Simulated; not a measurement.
# YbGe2Pd2, PBE: a self-consistent calculation at fixed positions

Program: an electronic-structure code (development build), plane waves with its own PAW datasets. The cell is disordered. It was generated, and needn't be a real material.

## Input

Lengths are in Å, energies in eV and positions fractional. Keys for the starting density, mixing and convergence are left out.

```yaml
crystal:
  lattice:
    - [4.344725, 0.63867, -0.418445]
    - [-0.343224, 4.755467, -0.041574]
    - [0.321109, -0.311503, 4.50471]
  atoms:
    - { symbol: Yb, position: [0.564603, 0.125413, 0.048977] }
    - { symbol: Ge, position: [0.108329, 0.756432, 0.03927] }
    - { symbol: Ge, position: [0.01817, 0.34009, 0.742646] }
    - { symbol: Pd, position: [0.490897, 0.513695, 0.576453] }
    - { symbol: Pd, position: [0.902225, 0.864584, 0.537321] }
kpoints:
  mp_grid: { grid: [4, 4, 4], shift: [0.5, 0.0, 0.5] }
magnetization:
  spin_polarized: false
scf:
  occupations: { method: fermi_dirac }
  lower_state_search: "off"
hamiltonian:
  pseudopotentials: { kind: paw }
  xc: pbe
basis:
  ecutwfc: 420
```

## Result

- Free energy: -36332.1712 eV per cell, -7266.4342 eV per atom (its zero depends on the PAW datasets)
- Energy extrapolated to zero smearing: -36332.0926 eV per cell
- Valence electrons: 88
- k-points at the start of the run: 32
- Spin: not polarised

Electrons near each atom are the smooth valence density's integral over a sphere (radii in Å: Yb 1.40, Ge 1.40, Pd 1.40). The spheres may overlap, only waves up to 11 Å⁻¹ are summed, and the values aren't ionic charges.

| Atom | Electrons |
|---|---|
| Yb 1 | 22.13 |
| Ge 2 | 13.16 |
| Ge 3 | 13.29 |
| Pd 4 | 17.41 |
| Pd 5 | 17.54 |

Long-wave Fourier components of the smooth valence density, as its integral over the cell times exp(-iG·r), in electrons:

| h k l | d, Å | Re | Im |
|---|---|---|---|
| 0 1 0 | 4.739 | 3.28 | 0.11 |
| 0 0 1 | 4.510 | 2.22 | 13.0 |
| 1 0 0 | 4.397 | -0.29 | 6.77 |
| 0 1 -1 | 3.406 | 10.8 | 1.59 |
| 1 1 0 | 3.345 | 7.84 | 28.1 |
| 1 0 -1 | 3.194 | -6.98 | -15.3 |
| 0 1 1 | 3.144 | 19.5 | -23.8 |
| 1 -1 0 | 3.114 | -2.20 | -6.39 |
| 1 0 1 | 3.104 | -6.26 | 3.50 |
| 1 1 -1 | 2.793 | -21.0 | 10.8 |
| 1 -1 1 | 2.602 | -48.3 | -2.80 |
| 1 1 1 | 2.592 | 0.94 | 10.0 |
| 1 -1 -1 | 2.525 | -24.7 | -19.6 |
| 0 2 0 | 2.370 | -3.88 | 1.92 |

This state isn't known to be the ground state.
